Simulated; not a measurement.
# Te6Nb3, PBE: a self-consistent calculation at fixed positions

Program: an electronic-structure code (development build), plane waves with its own PAW datasets. The cell is a crystal's, with a point defect. It was generated, and needn't be a real material.

## Input

Lengths are in Å, energies in eV and positions fractional. Keys for the starting density, mixing and convergence are left out.

```yaml
crystal:
  lattice:
    - [-0.020197, 3.610599, 0.045641]
    - [0.523827, -1.713165, 7.387431]
    - [10.387388, -1.864449, 0.17193]
  atoms:
    - { symbol: Te, position: [0.103614, 0.238035, 0.971375] }
    - { symbol: Te, position: [0.893914, 0.762835, 0.02706] }
    - { symbol: Nb, position: [0.247917, 0.074937, 0.387615] }
    - { symbol: Nb, position: [0.435182, 0.982538, 0.862288] }
    - { symbol: Nb, position: [0.580278, 0.033504, 0.151495] }
    - { symbol: Te, position: [0.203627, 0.651885, 0.716582] }
    - { symbol: Te, position: [0.830043, 0.333797, 0.286689] }
    - { symbol: Te, position: [0.428253, 0.222813, 0.637824] }
    - { symbol: Te, position: [0.562024, 0.784188, 0.354929] }
kpoints:
  mp_grid: { grid: [5, 3, 2], shift: [0.5, 0.0, 0.0] }
magnetization:
  spin_polarized: false
scf:
  occupations: { method: fermi_dirac }
  lower_state_search: "off"
hamiltonian:
  pseudopotentials: { kind: paw }
  xc: pbe
basis:
  ecutwfc: 420
```

## Result

- Free energy: -55538.5495 eV per cell, -6170.9499 eV per atom (its zero depends on the PAW datasets)
- Energy extrapolated to zero smearing: -55538.4404 eV per cell
- Valence electrons: 135
- k-points at the start of the run: 16
- Spin: not polarised

Electrons near each atom are the smooth valence density's integral over a sphere (radii in Å: Te 1.40, Nb 1.40). The spheres may overlap, only waves up to 11 Å⁻¹ are summed, and the values aren't ionic charges.

| Atom | Electrons |
|---|---|
| Te 1 | 14.13 |
| Te 2 | 14.11 |
| Nb 3 | 11.22 |
| Nb 4 | 11.15 |
| Nb 5 | 11.30 |
| Te 6 | 13.90 |
| Te 7 | 14.20 |
| Te 8 | 14.04 |
| Te 9 | 14.18 |

Long-wave Fourier components of the smooth valence density, as its integral over the cell times exp(-iG·r), in electrons:

| h k l | d, Å | Re | Im |
|---|---|---|---|
| 0 0 1 | 10.338 | 9.81 | -8.78 |
| 0 1 0 | 7.397 | 25.0 | -7.17 |
| 0 1 1 | 6.284 | 5.08 | -4.28 |
| 0 1 -1 | 5.780 | 10.4 | 12.3 |
| 0 0 2 | 5.169 | -7.81 | 10.9 |
| 0 1 2 | 4.424 | 4.52 | 8.52 |
| 0 1 -2 | 4.072 | 13.9 | -9.46 |
| 0 2 0 | 3.699 | -30.7 | -8.01 |
| 0 2 1 | 3.584 | 17.1 | 2.31 |
| 1 0 0 | 3.482 | -8.40 | -8.39 |
| 1 0 -1 | 3.473 | -10.1 | 8.07 |
| 1 -1 -1 | 3.457 | -5.24 | 5.34 |
| 0 0 3 | 3.446 | 39.7 | -3.41 |
| 1 -1 0 | 3.419 | -12.7 | -3.32 |

This state isn't known to be the ground state.
